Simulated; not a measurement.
# InKRb2F6, r2SCAN: a self-consistent calculation at fixed positions

Program: an electronic-structure code (development build), plane waves with its own PAW datasets. The cell is strained, with displaced atoms. It was generated, and needn't be a real material.

## Input

Lengths are in Å, energies in eV and positions fractional. Keys for the starting density, mixing and convergence are left out.

```yaml
crystal:
  lattice:
    - [-0.188583, 4.421874, 4.685079]
    - [4.667618, -0.193637, 4.690133]
    - [4.509271, 4.268581, -0.03529]
  atoms:
    - { symbol: In, position: [0.993279, 0.979786, 0.004675] }
    - { symbol: K, position: [0.484631, 0.53024, 0.503618] }
    - { symbol: Rb, position: [0.243887, 0.263979, 0.266044] }
    - { symbol: Rb, position: [0.738703, 0.764757, 0.754023] }
    - { symbol: F, position: [0.218249, 0.270187, 0.739669] }
    - { symbol: F, position: [0.799931, 0.767577, 0.221494] }
    - { symbol: F, position: [0.757937, 0.223924, 0.239129] }
    - { symbol: F, position: [0.218255, 0.791017, 0.720026] }
    - { symbol: F, position: [0.231305, 0.763217, 0.230315] }
    - { symbol: F, position: [0.806073, 0.209186, 0.770381] }
kpoints:
  mp_grid: { grid: [4, 4, 4], shift: [0.5, 0.0, 0.5] }
magnetization:
  spin_polarized: false
scf:
  occupations: { method: fermi_dirac }
  lower_state_search: "off"
hamiltonian:
  pseudopotentials: { kind: paw }
  xc: r2scan
basis:
  ecutwfc: 500
```

## Result

- Free energy: -18579.9424 eV per cell, -1857.9942 eV per atom (its zero depends on the PAW datasets)
- Energy extrapolated to zero smearing: -18579.9424 eV per cell
- Valence electrons: 82
- k-points at the start of the run: 32
- Spin: not polarised

Electrons near each atom are the smooth valence density's integral over a sphere (radii in Å: In 1.40, K 1.40, Rb 1.40, F 0.96). The spheres may overlap, only waves up to 11 Å⁻¹ are summed, and the values aren't ionic charges.

| Atom | Electrons |
|---|---|
| In 1 | 11.84 |
| K 2 | 7.97 |
| Rb 3 | 7.43 |
| Rb 4 | 7.43 |
| F 5 | 6.69 |
| F 6 | 6.78 |
| F 7 | 6.70 |
| F 8 | 6.72 |
| F 9 | 6.74 |
| F 10 | 6.79 |

Long-wave Fourier components of the smooth valence density, as the integral over the cell of the density times exp(-iG·r), in electrons:

| h k l | d, Å | Re | Im |
|---|---|---|---|
| 0 1 0 | 5.458 | 8.15 | 2.62 |
| 1 0 0 | 5.448 | 11.1 | -0.77 |
| 0 0 1 | 5.204 | 4.18 | -0.08 |
| 1 1 1 | 5.151 | 9.06 | 1.89 |
| 1 1 0 | 4.705 | 17.5 | 3.62 |
| 0 1 1 | 4.672 | 17.2 | 1.52 |
| 1 0 1 | 4.432 | 17.3 | 5.54 |
| 1 -1 0 | 3.345 | 12.5 | 3.78 |
| 1 0 -1 | 3.327 | 11.8 | 3.59 |
| 1 2 1 | 3.304 | 11.2 | 0.07 |
| 0 1 -1 | 3.241 | 11.1 | -0.09 |
| 2 1 1 | 3.212 | 12.7 | 6.26 |
| 1 1 2 | 3.100 | 11.0 | -3.32 |
| 1 -1 -1 | 2.871 | 5.82 | -2.68 |

This state isn't known to be the ground state.
